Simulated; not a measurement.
# Cu2Ca2S2O2, r2SCAN: a self-consistent calculation at fixed positions

Program: an electronic-structure code (development build), plane waves with its own PAW datasets. The cell is a known structure type with other elements put in, at an estimated volume. It was generated, and needn't be a real material.

## Input

Lengths are in Å, energies in eV and positions fractional. Keys for the starting density, mixing and convergence are left out.

```yaml
crystal:
  lattice:
    - [1.87970543, 3.25574466, 0.0]
    - [-1.87970543, 3.25574466, 0.0]
    - [0.0, 0.0, 11.37171903]
  atoms:
    - { symbol: Cu, position: [0.0, 0.0, 0.44016] }
    - { symbol: Cu, position: [0.0, 0.0, 0.94016] }
    - { symbol: Ca, position: [0.33333, 0.33334, 0.70707] }
    - { symbol: Ca, position: [0.66667, 0.66666, 0.20707] }
    - { symbol: S, position: [0.66667, 0.66666, 0.52821] }
    - { symbol: S, position: [0.33333, 0.33334, 0.02821] }
    - { symbol: O, position: [0.0, 0.0, 0.2756] }
    - { symbol: O, position: [0.0, 0.0, 0.7756] }
kpoints:
  mp_grid: { grid: [6, 6, 2], shift: [0.0, 0.0, 0.5] }
magnetization:
  spin_polarized: false
scf:
  occupations: { method: fermi_dirac }
  lower_state_search: "off"
hamiltonian:
  pseudopotentials: { kind: paw }
  xc: r2scan
basis:
  ecutwfc: 500
```

## Result

- Free energy: -19862.2834 eV per cell, -2482.7854 eV per atom (its zero depends on the PAW datasets)
- Energy extrapolated to zero smearing: -19862.1681 eV per cell
- Valence electrons: 82
- k-points at the start of the run: 7
- Spin: not polarised

Electrons near each atom are the smooth valence density's integral over a sphere (radii in Å: Cu 1.40, Ca 1.40, S 1.32, O 0.95). The spheres may overlap, only waves up to 11 Å⁻¹ are summed, and the values aren't ionic charges.

| Atom | Electrons |
|---|---|
| Cu 1 | 18.73 |
| Cu 2 | 18.73 |
| Ca 3 | 8.52 |
| Ca 4 | 8.52 |
| S 5 | 5.35 |
| S 6 | 5.35 |
| O 7 | 5.69 |
| O 8 | 5.69 |

Long-wave Fourier components of the smooth valence density, as its integral over the cell times exp(-iG·r), in electrons:

| h k l | d, Å | Re | Im |
|---|---|---|---|
| 0 0 2 | 5.686 | 9.74 | 15.6 |
| 0 1 0 | 3.256 | 30.6 | 0.00 |
| 1 0 0 | 3.256 | 30.6 | 0.00 |
| 1 1 0 | 3.256 | 30.6 | 0.00 |
| 0 1 1 | 3.130 | 8.84 | -2.13 |
| 0 1 -1 | 3.130 | -8.84 | -2.13 |
| 1 0 1 | 3.130 | 8.84 | -2.13 |
| 1 0 -1 | 3.130 | -8.84 | -2.13 |
| 1 1 1 | 3.130 | -8.84 | 2.13 |
| 1 1 -1 | 3.130 | 8.84 | 2.13 |
| 0 0 4 | 2.843 | 17.8 | 29.5 |
| 0 1 2 | 2.825 | 14.7 | 25.5 |
| 0 1 -2 | 2.825 | 14.7 | -25.5 |
| 1 0 2 | 2.825 | 14.7 | 25.5 |

This state isn't known to be the ground state.
